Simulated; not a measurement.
# Se4Bi4In4S, a composed functional: a self-consistent calculation at fixed positions

Program: an electronic-structure code (development build), plane waves with its own PAW datasets. The cell is a crystal's, with a point defect. It was generated, and needn't be a real material.

## Input

Lengths are in Å, energies in eV and positions fractional. Keys for the starting density, mixing and convergence are left out.

```yaml
crystal:
  lattice:
    - [7.495143, 0.123984, -0.060842]
    - [0.118688, 7.286993, -0.183947]
    - [-3.602244, -0.236837, 7.005942]
  atoms:
    - { symbol: Se, position: [0.335786, 0.381429, 0.59831] }
    - { symbol: Se, position: [0.657614, 0.887331, 0.892414] }
    - { symbol: Se, position: [0.66397, 0.613004, 0.388636] }
    - { symbol: Se, position: [0.343061, 0.111594, 0.100395] }
    - { symbol: Bi, position: [0.810692, 0.356552, 0.066541] }
    - { symbol: Bi, position: [0.182859, 0.865283, 0.432265] }
    - { symbol: Bi, position: [0.190343, 0.646001, 0.937047] }
    - { symbol: Bi, position: [0.809318, 0.146022, 0.568914] }
    - { symbol: In, position: [0.040168, 0.193362, 0.387597] }
    - { symbol: In, position: [0.961604, 0.698777, 0.112431] }
    - { symbol: In, position: [0.962645, 0.80809, 0.613832] }
    - { symbol: In, position: [0.036552, 0.304336, 0.885208] }
    - { symbol: S, position: [0.302875, 0.973985, 0.807897] }
kpoints:
  mp_grid: { grid: [3, 3, 3], shift: [0.0, 0.5, 0.5] }
magnetization:
  spin_polarized: false
scf:
  occupations: { method: fermi_dirac, width: 0.0441 }
  lower_state_search: "off"
hamiltonian:
  pseudopotentials: { kind: paw }
  xc: { exchange: r2scan, correlation: pbe }
basis:
  ecutwfc: 500
```

## Result

- Free energy: -94891.5466 eV per cell, -7299.3497 eV per atom (its zero depends on the PAW datasets)
- Energy extrapolated to zero smearing: -94891.5094 eV per cell
- Valence electrons: 182
- k-points at the start of the run: 14
- Spin: not polarised

Electrons near each atom are the smooth valence density's integral over a sphere (radii in Å: Se 1.40, Bi 1.40, In 1.40, S 1.32). The spheres may overlap, only waves up to 11 Å⁻¹ are summed, and the values aren't ionic charges.

| Atom | Electrons |
|---|---|
| Se 1 | 14.89 |
| Se 2 | 14.94 |
| Se 3 | 14.85 |
| Se 4 | 14.99 |
| Bi 5 | 12.98 |
| Bi 6 | 13.12 |
| Bi 7 | 12.98 |
| Bi 8 | 13.03 |
| In 9 | 11.78 |
| In 10 | 11.75 |
| In 11 | 11.76 |
| In 12 | 11.78 |
| S 13 | 5.31 |

Long-wave Fourier components of the smooth valence density, as its integral over the cell times exp(-iG·r), in electrons:

| h k l | d, Å | Re | Im |
|---|---|---|---|
| 0 1 0 | 7.277 | 6.60 | 0.11 |
| 0 0 1 | 6.970 | 1.96 | 4.36 |
| 1 0 0 | 6.638 | 30.5 | -4.48 |
| 1 0 -1 | 6.561 | -6.20 | 0.04 |
| 0 1 -1 | 5.165 | -2.89 | -3.53 |
| 1 1 -1 | 5.007 | -6.82 | -0.66 |
| 1 1 0 | 4.918 | -7.12 | -4.76 |
| 0 1 1 | 4.912 | -2.30 | 6.68 |
| 1 -1 0 | 4.890 | 4.62 | -4.99 |
| 1 -1 -1 | 4.749 | -8.17 | 1.83 |
| 1 0 1 | 3.974 | 1.91 | -1.87 |
| 1 0 -2 | 3.924 | 12.2 | 0.60 |
| 2 0 -1 | 3.746 | 2.12 | 3.93 |
| 0 2 0 | 3.639 | -25.2 | 1.94 |

This state isn't known to be the ground state.
